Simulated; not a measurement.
# Au4Pb2As4, a composed functional: a self-consistent calculation at fixed positions

Program: an electronic-structure code (development build), plane waves with its own PAW datasets. The cell is a known structure type with other elements put in, at an estimated volume, with no exact symmetry. It was generated, and needn't be a real material.

## Input

Lengths are in Å, energies in eV and positions fractional. Keys for the starting density, mixing and convergence are left out.

```yaml
crystal:
  lattice:
    - [3.1726752, -0.01357016, -0.02804231]
    - [1.61017708, -5.68181993, -0.05424755]
    - [0.097203, -0.07936937, -11.03854144]
  atoms:
    - { symbol: Au, position: [0.240945, 0.551933, 0.751778] }
    - { symbol: Au, position: [0.769053, 0.456151, 0.243981] }
    - { symbol: Au, position: [0.99482, 0.003, 0.995821] }
    - { symbol: Au, position: [0.006785, 0.990354, 0.502963] }
    - { symbol: Pb, position: [0.468576, 0.047045, 0.753846] }
    - { symbol: Pb, position: [0.510202, 0.953257, 0.251464] }
    - { symbol: As, position: [0.200223, 0.609924, 0.95348] }
    - { symbol: As, position: [0.779384, 0.414462, 0.458842] }
    - { symbol: As, position: [0.781715, 0.39679, 0.047766] }
    - { symbol: As, position: [0.217613, 0.592801, 0.537837] }
kpoints:
  mp_grid: { grid: [6, 3, 2], shift: [0.0, 0.5, 0.0] }
magnetization:
  spin_polarized: false
scf:
  occupations: { method: gaussian, width: 0.0523 }
  lower_state_search: "off"
hamiltonian:
  pseudopotentials: { kind: paw }
  xc: { exchange: rpw86, correlation: lda }
basis:
  ecutwfc: 420
```

## Result

- Free energy: -97156.5487 eV per cell, -9715.6549 eV per atom (its zero depends on the PAW datasets)
- Energy extrapolated to zero smearing: -97156.5455 eV per cell
- Valence electrons: 164
- k-points at the start of the run: 20
- Spin: not polarised

Electrons near each atom are the smooth valence density's integral over a sphere (radii in Å: Au 1.40, Pb 1.40, As 1.40). The spheres may overlap, only waves up to 11 Å⁻¹ are summed, and the values aren't ionic charges.

| Atom | Electrons |
|---|---|
| Au 1 | 18.18 |
| Au 2 | 18.23 |
| Au 3 | 18.17 |
| Au 4 | 18.09 |
| Pb 5 | 12.08 |
| Pb 6 | 12.07 |
| As 7 | 15.03 |
| As 8 | 15.17 |
| As 9 | 15.08 |
| As 10 | 15.31 |

Long-wave Fourier components of the smooth valence density, as its integral over the cell times exp(-iG·r), in electrons:

| h k l | d, Å | Re | Im |
|---|---|---|---|
| 0 0 1 | 11.036 | 0.74 | 0.43 |
| 0 1 0 | 5.675 | -19.6 | 2.40 |
| 0 0 2 | 5.518 | 22.0 | 0.44 |
| 0 1 1 | 5.076 | -9.77 | -0.17 |
| 0 1 -1 | 5.018 | 12.2 | -2.94 |
| 0 1 2 | 3.984 | 2.44 | 2.17 |
| 0 1 -2 | 3.928 | 7.30 | -0.53 |
| 0 0 3 | 3.679 | -4.77 | 1.09 |
| 0 1 3 | 3.107 | -10.6 | 1.74 |
| 0 1 -3 | 3.067 | 18.5 | -3.09 |
| 1 1 0 | 3.062 | 29.5 | -0.70 |
| 1 0 0 | 3.049 | 20.0 | -0.86 |
| 1 1 1 | 2.966 | -34.3 | 1.43 |
| 1 0 1 | 2.948 | 36.4 | 1.63 |

This state isn't known to be the ground state.
